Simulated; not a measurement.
# Zr2Fe4, r2SCAN: a self-consistent calculation at fixed positions

Program: an electronic-structure code (development build), plane waves with its own PAW datasets. The cell is strained, with displaced atoms. It was generated, and needn't be a real material.

## Input

Lengths are in Å, energies in eV and positions fractional. Keys for the starting density, mixing and convergence are left out.

```yaml
crystal:
  lattice:
    - [0.046394, 3.438876, 3.230708]
    - [3.47161, -0.115365, 3.392467]
    - [3.38162, 3.510645, -0.025375]
  atoms:
    - { symbol: Zr, position: [0.003853, 0.990474, 0.98891] }
    - { symbol: Zr, position: [0.248834, 0.241102, 0.256] }
    - { symbol: Fe, position: [0.628797, 0.611861, 0.620811] }
    - { symbol: Fe, position: [0.129425, 0.63965, 0.604113] }
    - { symbol: Fe, position: [0.612493, 0.621056, 0.13699] }
    - { symbol: Fe, position: [0.618395, 0.142195, 0.62746] }
kpoints:
  mp_grid: { grid: [5, 5, 5], shift: [0.0, 0.0, 0.0] }
magnetization:
  spin_polarized: false
scf:
  occupations: { method: fermi_dirac }
  lower_state_search: "off"
hamiltonian:
  pseudopotentials: { kind: paw }
  xc: r2scan
basis:
  ecutwfc: 500
```

## Result

- Free energy: -26332.2188 eV per cell, -4388.7031 eV per atom (its zero depends on the PAW datasets)
- Energy extrapolated to zero smearing: -26332.0718 eV per cell
- Valence electrons: 88
- k-points at the start of the run: 63
- Spin: not polarised

Electrons near each atom are the smooth valence density's integral over a sphere (radii in Å: Zr 1.40, Fe 1.40). The spheres may overlap, only waves up to 11 Å⁻¹ are summed, and the values aren't ionic charges.

| Atom | Electrons |
|---|---|
| Zr 1 | 10.26 |
| Zr 2 | 10.29 |
| Fe 3 | 16.33 |
| Fe 4 | 16.35 |
| Fe 5 | 16.32 |
| Fe 6 | 16.28 |

Long-wave Fourier components of the smooth valence density, as its integral over the cell times exp(-iG·r), in electrons:

| h k l | d, Å | Re | Im |
|---|---|---|---|
| 0 1 0 | 4.088 | -11.5 | 10.1 |
| 0 0 1 | 3.943 | -13.0 | 9.22 |
| 1 1 1 | 3.911 | -12.2 | -8.73 |
| 1 0 0 | 3.834 | -11.8 | 9.36 |
| 1 0 1 | 3.528 | -0.98 | 0.45 |
| 0 1 1 | 3.401 | 3.90 | 0.77 |
| 1 1 0 | 3.319 | 4.24 | -0.20 |
| 0 1 -1 | 2.486 | 8.93 | -1.37 |
| 1 -1 0 | 2.462 | 9.04 | -3.28 |
| 1 1 2 | 2.436 | 8.70 | 0.53 |
| 1 2 1 | 2.424 | 8.95 | 1.03 |
| 2 1 1 | 2.354 | 8.30 | 0.69 |
| 1 0 -1 | 2.329 | 8.38 | -0.09 |
| 1 -1 1 | 2.157 | 18.3 | -13.8 |

This state isn't known to be the ground state.
